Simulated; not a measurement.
# Au2Br6Cs, PBE with spin-orbit coupling: a self-consistent calculation at fixed positions

Program: an electronic-structure code (development build), plane waves with its own PAW datasets. The cell is a crystal's, with a point defect. It was generated, and needn't be a real material.

## Input

Lengths are in Å, energies in eV and positions fractional. Keys for the starting density, mixing and convergence are left out.

```yaml
crystal:
  lattice:
    - [-0.031002, 7.910071, -0.034147]
    - [7.711408, -0.031002, -0.041339]
    - [3.870325, 3.964417, -5.669688]
  atoms:
    - { symbol: Au, position: [0.01053, 0.003564, 0.992836] }
    - { symbol: Au, position: [0.502412, 0.510541, 0.990403] }
    - { symbol: Br, position: [0.22727, 0.222582, 0.00121] }
    - { symbol: Br, position: [0.221049, 0.775309, 0.001921] }
    - { symbol: Br, position: [0.776961, 0.776473, 0.998048] }
    - { symbol: Br, position: [0.776965, 0.22294, 0.99922] }
    - { symbol: Br, position: [0.712534, 0.706732, 0.577067] }
    - { symbol: Br, position: [0.290416, 0.29012, 0.423627] }
    - { symbol: Cs, position: [0.747487, 0.248012, 0.503082] }
kpoints:
  mp_grid: { grid: [3, 3, 3], shift: [0.5, 0.5, 0.5] }
magnetization:
  noncollinear: true
  spin_orbit: true
scf:
  occupations: { method: gaussian, width: 0.0116 }
hamiltonian:
  pseudopotentials: { kind: paw_fr }
  xc: pbe
basis:
  ecutwfc: 420
```

## Result

- Free energy: -48754.2497 eV per cell, -5417.1389 eV per atom (its zero depends on the PAW datasets)
- Energy extrapolated to zero smearing: -48754.2489 eV per cell
- Valence electrons: 89
- k-points at the start of the run: 14
- Spin: spinor wavefunctions, with every site's spin moment under 0.01 μB

Electrons near each atom are the smooth valence density's integral over a sphere (radii in Å: Au 1.40, Br 1.40, Cs 1.40). The spheres may overlap, only waves up to 11 Å⁻¹ are summed, and the values aren't ionic charges.

| Atom | Electrons |
|---|---|
| Au 1 | 17.87 |
| Au 2 | 17.80 |
| Br 3 | 6.06 |
| Br 4 | 6.07 |
| Br 5 | 6.03 |
| Br 6 | 6.02 |
| Br 7 | 6.13 |
| Br 8 | 6.05 |
| Cs 9 | 6.67 |

Long-wave Fourier components of the smooth valence density, as its integral over the cell times exp(-iG·r), in electrons:

| h k l | d, Å | Re | Im |
|---|---|---|---|
| 1 0 1 | 6.500 | 0.86 | -7.78 |
| 1 0 0 | 6.446 | 0.85 | 5.82 |
| 0 1 1 | 6.395 | 1.32 | 7.12 |
| 0 1 0 | 6.331 | 0.93 | -5.90 |
| 0 0 1 | 5.631 | 38.2 | 1.83 |
| 1 -1 0 | 5.544 | 37.4 | -0.29 |
| 1 1 1 | 5.499 | 37.2 | -0.94 |
| 1 1 2 | 3.962 | 25.5 | 0.63 |
| 2 0 1 | 3.955 | 25.1 | -0.80 |
| 1 -1 -1 | 3.954 | 25.6 | -1.34 |
| 1 -1 1 | 3.947 | 25.6 | 1.57 |
| 1 1 0 | 3.908 | 25.5 | -2.08 |
| 0 2 1 | 3.855 | 24.8 | -0.96 |
| 1 0 2 | 3.403 | 6.81 | 2.61 |

This state isn't known to be the ground state.
